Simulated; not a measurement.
# H4Mg2, a composed functional: a self-consistent calculation at fixed positions

Program: an electronic-structure code (development build), plane waves with its own PAW datasets. The cell matches entry 4124639 of the Crystallography Open Database, at 1.036 times its volume per atom.

## Input

Lengths are in Å, energies in eV and positions fractional. Keys for the starting density, mixing and convergence are left out.

```yaml
crystal:
  lattice:
    - [4.57010595, 0.0, 0.0]
    - [0.0, 4.57010595, 0.0]
    - [0.0, 0.0, 3.05614705]
  atoms:
    - { symbol: H, position: [0.306, 0.306, 0.0] }
    - { symbol: H, position: [0.194, 0.806, 0.5] }
    - { symbol: H, position: [0.694, 0.694, 0.0] }
    - { symbol: H, position: [0.806, 0.194, 0.5] }
    - { symbol: Mg, position: [0.0, 0.0, 0.0] }
    - { symbol: Mg, position: [0.5, 0.5, 0.5] }
kpoints:
  mp_grid: { grid: [3, 3, 4], shift: [0, 0, 0] }
magnetization:
  spin_polarized: false
scf:
  occupations: { method: fermi_dirac }
hamiltonian:
  pseudopotentials: { kind: paw }
  xc: { exchange: pbe, correlation: pbe, exx: { coeff: 0.221 } }
basis:
  ecutwfc: 420
```

## Result

The hybrid ran on the mesh above. Its free energy and density were then corrected to a 4×4×6 mesh, by adding the change that a PBE run showed between the two meshes.

- Free energy: -3913.2521 eV per cell, -652.2087 eV per atom (its zero depends on the PAW datasets)
- Valence electrons: 24
- k-points at the start of the run: 9
- Spin: not polarised

Electrons near each atom are the smooth valence density's integral over a sphere (radii in Å: H 0.66, Mg 1.40). The spheres may overlap, only waves up to 11 Å⁻¹ are summed, and the values aren't ionic charges.

| Atom | Electrons |
|---|---|
| H 1 | 0.69 |
| H 2 | 0.69 |
| H 3 | 0.69 |
| H 4 | 0.69 |
| Mg 5 | 8.99 |
| Mg 6 | 8.99 |

Long-wave Fourier components of the smooth valence density, as its integral over the cell times exp(-iG·r), in electrons:

| h k l | d, Å | Re | Im |
|---|---|---|---|
| 1 1 0 | 3.232 | 14.9 | 0.00 |
| 1 -1 0 | 3.232 | 14.9 | 0.00 |
| 0 1 1 | 2.541 | 12.1 | 0.00 |
| 0 1 -1 | 2.541 | 12.1 | 0.00 |
| 1 0 1 | 2.541 | 12.1 | 0.00 |
| 1 0 -1 | 2.541 | 12.1 | 0.00 |
| 0 2 0 | 2.285 | 10.7 | 0.00 |
| 2 0 0 | 2.285 | 10.7 | 0.00 |
| 1 1 1 | 2.220 | -2.12 | 0.00 |
| 1 1 -1 | 2.220 | -2.12 | 0.00 |
| 1 -1 1 | 2.220 | 2.12 | 0.00 |
| 1 -1 -1 | 2.220 | 2.12 | 0.00 |
| 1 2 0 | 2.044 | 1.28 | 0.00 |
| 1 -2 0 | 2.044 | -1.28 | 0.00 |

This state isn't known to be the ground state.
